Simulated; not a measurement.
# ReF6K2, a composed functional: a self-consistent calculation at fixed positions

Program: an electronic-structure code (development build), plane waves with its own PAW datasets. The cell matches entry 2242480 of the Crystallography Open Database, at 0.992 times its volume per atom.

## Input

Lengths are in Å, energies in eV and positions fractional. Keys for the starting density, mixing and convergence are left out.

```yaml
crystal:
  lattice:
    - [5.8182235, 0.0, 0.0]
    - [-2.90911175, 5.03872716, 0.0]
    - [0.0, 0.0, 4.53370655]
  atoms:
    - { symbol: Re, position: [0.0, 0.0, 0.0] }
    - { symbol: F, position: [0.3254, 0.1627, 0.2299] }
    - { symbol: F, position: [0.8373, 0.1627, 0.2299] }
    - { symbol: F, position: [0.8373, 0.6746, 0.2299] }
    - { symbol: F, position: [0.1627, 0.3254, 0.7701] }
    - { symbol: F, position: [0.1627, 0.8373, 0.7701] }
    - { symbol: F, position: [0.6746, 0.8373, 0.7701] }
    - { symbol: K, position: [0.3333, 0.6667, 0.2955] }
    - { symbol: K, position: [0.6667, 0.3333, 0.7045] }
kpoints:
  mp_grid: { grid: [4, 4, 4], shift: [0.0, 0.0, 0.0] }
magnetization:
  spin_polarized: false
scf:
  occupations: { method: methfessel_paxton, width: 0.0604 }
  lower_state_search: "off"
hamiltonian:
  pseudopotentials: { kind: paw }
  xc: { exchange: rpw86, correlation: pbe }
basis:
  ecutwfc: 420
```

## Result

- Free energy: -18950.0961 eV per cell, -2105.5662 eV per atom (its zero depends on the PAW datasets)
- Energy extrapolated to zero smearing: -18950.0939 eV per cell
- Valence electrons: 75
- k-points at the start of the run: 24
- Spin: not polarised

Electrons near each atom are the smooth valence density's integral over a sphere (radii in Å: Re 1.40, F 0.96, K 1.40). The spheres may overlap, only waves up to 11 Å⁻¹ are summed, and the values aren't ionic charges.

| Atom | Electrons |
|---|---|
| Re 1 | 14.29 |
| F 2 | 6.74 |
| F 3 | 6.74 |
| F 4 | 6.74 |
| F 5 | 6.74 |
| F 6 | 6.74 |
| F 7 | 6.74 |
| K 8 | 7.82 |
| K 9 | 7.82 |

Long-wave Fourier components of the smooth valence density, as its integral over the cell times exp(-iG·r), in electrons:

| h k l | d, Å | Re | Im |
|---|---|---|---|
| 1 -1 0 | 5.039 | 12.1 | 0.00 |
| 1 0 0 | 5.039 | 12.2 | 0.00 |
| 0 1 0 | 5.039 | 12.2 | 0.00 |
| 0 0 1 | 4.534 | 12.0 | 0.00 |
| 1 -1 1 | 3.370 | 11.2 | 0.00 |
| 1 -1 -1 | 3.370 | 11.5 | 0.00 |
| 0 1 1 | 3.370 | 11.2 | 0.00 |
| 0 1 -1 | 3.370 | 11.5 | 0.00 |
| 1 0 1 | 3.370 | 11.5 | 0.00 |
| 1 0 -1 | 3.370 | 11.2 | 0.00 |
| 1 -2 0 | 2.909 | 6.92 | 0.00 |
| 2 -1 0 | 2.909 | 6.92 | 0.00 |
| 1 1 0 | 2.909 | 6.92 | 0.00 |
| 2 -2 0 | 2.519 | -12.3 | 0.00 |

This state isn't known to be the ground state.
